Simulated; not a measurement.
# O12Re4, a composed functional: a self-consistent calculation at fixed positions

Program: an electronic-structure code (development build), plane waves with its own PAW datasets. The cell matches entry 1523942 of the Crystallography Open Database, at 0.997 times its volume per atom.

## Input

Lengths are in Å, energies in eV and positions fractional. Keys for the starting density, mixing and convergence are left out.

```yaml
crystal:
  lattice:
    - [-3.70842314, 3.70842314, 3.70842314]
    - [3.70842314, -3.70842314, 3.70842314]
    - [3.70842314, 3.70842314, -3.70842314]
  atoms:
    - { symbol: O, position: [0.498, 0.273, 0.225] }
    - { symbol: O, position: [0.048, 0.273, 0.775] }
    - { symbol: O, position: [0.502, 0.727, 0.775] }
    - { symbol: O, position: [0.952, 0.727, 0.225] }
    - { symbol: O, position: [0.225, 0.498, 0.273] }
    - { symbol: O, position: [0.775, 0.048, 0.273] }
    - { symbol: O, position: [0.775, 0.502, 0.727] }
    - { symbol: O, position: [0.225, 0.952, 0.727] }
    - { symbol: O, position: [0.273, 0.225, 0.498] }
    - { symbol: O, position: [0.273, 0.775, 0.048] }
    - { symbol: O, position: [0.727, 0.775, 0.502] }
    - { symbol: O, position: [0.727, 0.225, 0.952] }
    - { symbol: Re, position: [0.5, 0.5, 0.5] }
    - { symbol: Re, position: [0.0, 0.0, 0.5] }
    - { symbol: Re, position: [0.5, 0.0, 0.0] }
    - { symbol: Re, position: [0.0, 0.5, 0.0] }
kpoints:
  mp_grid: { grid: [4, 4, 4], shift: [0.5, 0.5, 0.5] }
magnetization:
  spin_polarized: false
scf:
  occupations: { method: fermi_dirac }
  lower_state_search: "off"
hamiltonian:
  pseudopotentials: { kind: paw }
  xc:
    exchange: { pbe: { weight: 1.0, kappa: 1.028, mu: 0.1197 } }
    correlation: lyp
basis:
  ecutwfc: 420
```

## Result

- Free energy: -49540.9512 eV per cell, -3096.3095 eV per atom (its zero depends on the PAW datasets)
- Energy extrapolated to zero smearing: -49540.8703 eV per cell
- Valence electrons: 132
- k-points at the start of the run: 7
- Spin: not polarised

Electrons near each atom are the smooth valence density's integral over a sphere (radii in Å: O 0.95, Re 1.40). The spheres may overlap, only waves up to 11 Å⁻¹ are summed, and the values aren't ionic charges.

| Atom | Electrons |
|---|---|
| O 1 | 5.81 |
| O 2 | 5.81 |
| O 3 | 5.81 |
| O 4 | 5.81 |
| O 5 | 5.81 |
| O 6 | 5.81 |
| O 7 | 5.81 |
| O 8 | 5.81 |
| O 9 | 5.81 |
| O 10 | 5.81 |
| O 11 | 5.81 |
| O 12 | 5.81 |
| Re 13 | 15.03 |
| Re 14 | 15.03 |
| Re 15 | 15.03 |
| Re 16 | 15.03 |

Long-wave Fourier components of the smooth valence density, as the integral over the cell of the density times exp(-iG·r), in electrons:

| h k l | d, Å | Re | Im |
|---|---|---|---|
| 0 0 1 | 5.245 | -0.22 | 0.00 |
| 0 1 0 | 5.245 | -0.22 | 0.00 |
| 0 1 -1 | 5.245 | -0.22 | 0.00 |
| 1 0 0 | 5.245 | -0.22 | 0.00 |
| 1 0 -1 | 5.245 | -0.22 | 0.00 |
| 1 -1 0 | 5.245 | -0.22 | 0.00 |
| 1 1 -1 | 3.708 | -56.2 | 0.00 |
| 1 -1 1 | 3.708 | -56.2 | 0.00 |
| 1 -1 -1 | 3.708 | -56.2 | 0.00 |
| 0 2 -1 | 3.028 | -0.64 | 0.00 |
| 1 1 0 | 3.028 | -0.64 | 0.00 |
| 1 1 -2 | 3.028 | -0.64 | 0.00 |
| 2 0 -1 | 3.028 | -0.64 | 0.00 |
| 0 1 1 | 3.028 | -0.64 | 0.00 |

This state isn't known to be the ground state.
